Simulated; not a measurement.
# YF2Si2, a composed functional: a self-consistent calculation at fixed positions

Program: an electronic-structure code (development build), plane waves with its own PAW datasets. The cell is a slab in vacuum. It was generated, and needn't be a real material.

## Input

Lengths are in Å, energies in eV and positions fractional. Keys for the starting density, mixing and convergence are left out.

```yaml
crystal:
  lattice:
    - [3.991358, 0.0, 0.0]
    - [1.889824, -5.151567, 0.0]
    - [0.0, 0.0, 14.217563]
  atoms:
    - { symbol: "Y", position: [0.122742, 0.842679, 0.13701] }
    - { symbol: F, position: [0.731646, 0.427889, 0.07805] }
    - { symbol: F, position: [0.351926, 0.291421, 0.182778] }
    - { symbol: Si, position: [0.722783, 0.483177, 0.232817] }
    - { symbol: Si, position: [0.393125, 0.210308, 0.034091] }
kpoints:
  mp_grid: { grid: [5, 4, 1], shift: [0.0, 0.0, 0.0] }
magnetization:
  spin_polarized: false
scf:
  occupations: { method: methfessel_paxton, width: 0.0472 }
  lower_state_search: "off"
hamiltonian:
  pseudopotentials: { kind: paw }
  xc:
    exchange: { pbe: { weight: 1.0, kappa: 0.804, mu: 0.2257 } }
    correlation: pbesol
basis:
  ecutwfc: 420
```

## Result

- Free energy: -6755.2639 eV per cell, -1351.0528 eV per atom (its zero depends on the PAW datasets)
- Energy extrapolated to zero smearing: -6755.2638 eV per cell
- Valence electrons: 33
- k-points at the start of the run: 11
- Spin: not polarised

Electrons near each atom are the smooth valence density's integral over a sphere (radii in Å: Y 1.40, F 0.96, Si 1.40). The spheres may overlap, only waves up to 11 Å⁻¹ are summed, and the values aren't ionic charges.

| Atom | Electrons |
|---|---|
| Y 1 | 8.74 |
| F 2 | 6.64 |
| F 3 | 6.65 |
| Si 4 | 2.89 |
| Si 5 | 2.88 |

Long-wave Fourier components of the smooth valence density, as its integral over the cell times exp(-iG·r), in electrons:

| h k l | d, Å | Re | Im |
|---|---|---|---|
| 0 0 1 | 14.218 | 19.9 | -22.1 |
| 0 0 2 | 7.109 | -2.32 | -21.6 |
| 0 1 0 | 5.152 | -4.89 | -5.02 |
| 0 1 1 | 4.843 | -5.35 | 0.14 |
| 0 1 -1 | 4.843 | 0.08 | -6.01 |
| 0 0 3 | 4.739 | -10.7 | -7.58 |
| 0 1 2 | 4.171 | -1.76 | 2.04 |
| 0 1 -2 | 4.171 | 1.26 | -2.03 |
| 1 0 0 | 3.747 | -1.31 | -2.65 |
| 1 1 0 | 3.696 | 4.69 | 0.28 |
| 1 0 1 | 3.623 | -3.85 | 0.40 |
| 1 0 -1 | 3.623 | 3.06 | -1.11 |
| 1 1 1 | 3.577 | 5.38 | -3.75 |
| 1 1 -1 | 3.577 | 2.44 | 1.89 |

This state isn't known to be the ground state.
